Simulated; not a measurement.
# Ta4O10, a composed functional: a self-consistent calculation at fixed positions

Program: an electronic-structure code (development build), plane waves with its own PAW datasets. The cell is strained, with displaced atoms. It was generated, and needn't be a real material.

## Input

Lengths are in Å, energies in eV and positions fractional. Keys for the starting density, mixing and convergence are left out.

```yaml
crystal:
  lattice:
    - [6.53186406, 2.4852753, -0.0276114]
    - [6.50813703, -2.42277512, -0.01325636]
    - [1.40620602, 0.02250195, -5.49002161]
  atoms:
    - { symbol: Ta, position: [0.38880686, 0.88681222, 0.73988868] }
    - { symbol: Ta, position: [0.1129282, 0.61284488, 0.7578633] }
    - { symbol: Ta, position: [0.61237538, 0.10508244, 0.25888881] }
    - { symbol: Ta, position: [0.89196022, 0.38942956, 0.23289173] }
    - { symbol: O, position: [0.0991953, 0.90410362, 0.74999445] }
    - { symbol: O, position: [0.90374308, 0.09998834, 0.25083149] }
    - { symbol: O, position: [0.44688376, 0.33105509, 0.00808749] }
    - { symbol: O, position: [0.66365884, 0.56155058, 0.49013217] }
    - { symbol: O, position: [0.55871687, 0.65926297, 0.99612799] }
    - { symbol: O, position: [0.33315163, 0.44793958, 0.50598768] }
    - { symbol: O, position: [0.72742788, 0.87184867, 0.64314588] }
    - { symbol: O, position: [0.12977993, 0.27018317, 0.85687292] }
    - { symbol: O, position: [0.26828336, 0.12910543, 0.35695717] }
    - { symbol: O, position: [0.87118534, 0.72491078, 0.14225695] }
kpoints:
  mp_grid: { grid: [4, 4, 4], shift: [0.5, 0.0, 0.0] }
magnetization:
  spin_polarized: false
scf:
  occupations: { method: fermi_dirac, width: 0.1092 }
  lower_state_search: "off"
hamiltonian:
  pseudopotentials: { kind: paw }
  xc:
    exchange: { pbe: { weight: 1.0, kappa: 0.771, mu: 0.2356 } }
    correlation: pbesol
basis:
  ecutwfc: 420
```

## Result

- Free energy: -45583.6920 eV per cell, -3255.9780 eV per atom (its zero depends on the PAW datasets)
- Energy extrapolated to zero smearing: -45583.6920 eV per cell
- Valence electrons: 112
- k-points at the start of the run: 32
- Spin: not polarised

Electrons near each atom are the smooth valence density's integral over a sphere (radii in Å: Ta 1.40, O 0.95). The spheres may overlap, only waves up to 11 Å⁻¹ are summed, and the values aren't ionic charges.

| Atom | Electrons |
|---|---|
| Ta 1 | 12.11 |
| Ta 2 | 12.19 |
| Ta 3 | 12.12 |
| Ta 4 | 12.14 |
| O 5 | 5.79 |
| O 6 | 5.76 |
| O 7 | 5.92 |
| O 8 | 5.90 |
| O 9 | 5.90 |
| O 10 | 5.94 |
| O 11 | 5.75 |
| O 12 | 5.77 |
| O 13 | 5.76 |
| O 14 | 5.79 |

Long-wave Fourier components of the smooth valence density, as its integral over the cell times exp(-iG·r), in electrons:

| h k l | d, Å | Re | Im |
|---|---|---|---|
| 1 1 0 | 6.311 | -10.5 | -0.52 |
| 0 0 1 | 5.486 | 0.36 | -0.23 |
| 1 1 1 | 4.776 | -0.33 | 0.34 |
| 1 0 0 | 4.586 | -0.57 | -0.14 |
| 0 1 0 | 4.562 | -0.65 | 0.44 |
| 1 1 -1 | 3.705 | 0.23 | -0.94 |
| 1 0 1 | 3.699 | 26.3 | 0.40 |
| 0 1 1 | 3.665 | -26.1 | -0.57 |
| 0 1 -1 | 3.369 | 19.7 | -0.86 |
| 1 0 -1 | 3.362 | -20.1 | 0.61 |
| 2 1 0 | 3.207 | 2.52 | -0.88 |
| 1 2 0 | 3.182 | 2.46 | 0.29 |
| 2 2 0 | 3.155 | -27.4 | -0.15 |
| 2 2 1 | 3.091 | -0.14 | -0.62 |

This state isn't known to be the ground state.
